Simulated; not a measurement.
# BaON3, a composed functional: a self-consistent calculation at fixed positions

Program: an electronic-structure code (development build), plane waves with its own PAW datasets. The system is an isolated atom, molecule or cluster in a periodic box.

## Input

Lengths are in Å, energies in eV and positions fractional. Keys for the starting density, mixing and convergence are left out.

```yaml
crystal:
  lattice:
    - [11.240304, 0.0, 0.0]
    - [0.0, 11.519401, 0.0]
    - [0.0, 0.0, 11.253635]
  atoms:
    - { symbol: Ba, position: [0.544647468, 0.481282052, 0.551573053] }
    - { symbol: O, position: [0.562918122, 0.664156951, 0.647077954] }
    - { symbol: "N", position: [0.630882715, 0.490793344, 0.343774306] }
    - { symbol: "N", position: [0.344182014, 0.419462786, 0.52864715] }
    - { symbol: "N", position: [0.655817986, 0.335843049, 0.656225694] }
kpoints:
  mp_grid: { grid: [1, 1, 1], shift: [0.0, 0.0, 0.0] }
magnetization:
  spin_polarized: false
scf:
  occupations: { method: methfessel_paxton, width: 0.0567 }
  lower_state_search: "off"
hamiltonian:
  pseudopotentials: { kind: paw }
  xc: { exchange: r2scan, correlation: pbesol }
basis:
  ecutwfc: 500
```

## Result

- Free energy: -7677.7372 eV per cell, -1535.5474 eV per atom (its zero depends on the PAW datasets)
- Energy extrapolated to zero smearing: -7677.7335 eV per cell
- Valence electrons: 31
- k-points at the start of the run: 1
- Spin: not polarised

Electrons near each atom are the smooth valence density's integral over a sphere (radii in Å: Ba 1.40, O 0.95, N 1.02). The spheres may overlap, only waves up to 11 Å⁻¹ are summed, and the values aren't ionic charges.

| Atom | Electrons |
|---|---|
| Ba 1 | 7.46 |
| O 2 | 5.29 |
| N 3 | 4.15 |
| N 4 | 4.20 |
| N 5 | 4.19 |

Long-wave Fourier components of the smooth valence density, as its integral over the cell times exp(-iG·r), in electrons:

| h k l | d, Å | Re | Im |
|---|---|---|---|
| 0 1 0 | 11.519 | -23.5 | -2.69 |
| 0 0 1 | 11.254 | -22.2 | 8.54 |
| 1 0 0 | 11.240 | -22.8 | 8.37 |
| 0 1 1 | 8.050 | 17.3 | -1.27 |
| 0 1 -1 | 8.050 | 17.7 | 6.35 |
| 1 1 0 | 8.045 | 17.4 | -5.47 |
| 1 -1 0 | 8.045 | 17.4 | -5.40 |
| 1 0 1 | 7.953 | 14.3 | -10.5 |
| 1 0 -1 | 7.953 | 18.7 | 3.14 |
| 1 1 1 | 6.545 | -10.9 | 5.80 |
| 1 1 -1 | 6.545 | -13.6 | -2.50 |
| 1 -1 1 | 6.545 | -15.6 | 5.43 |
| 1 -1 -1 | 6.545 | -12.2 | 0.31 |
| 0 2 0 | 5.760 | 8.71 | 4.92 |

This state isn't known to be the ground state.
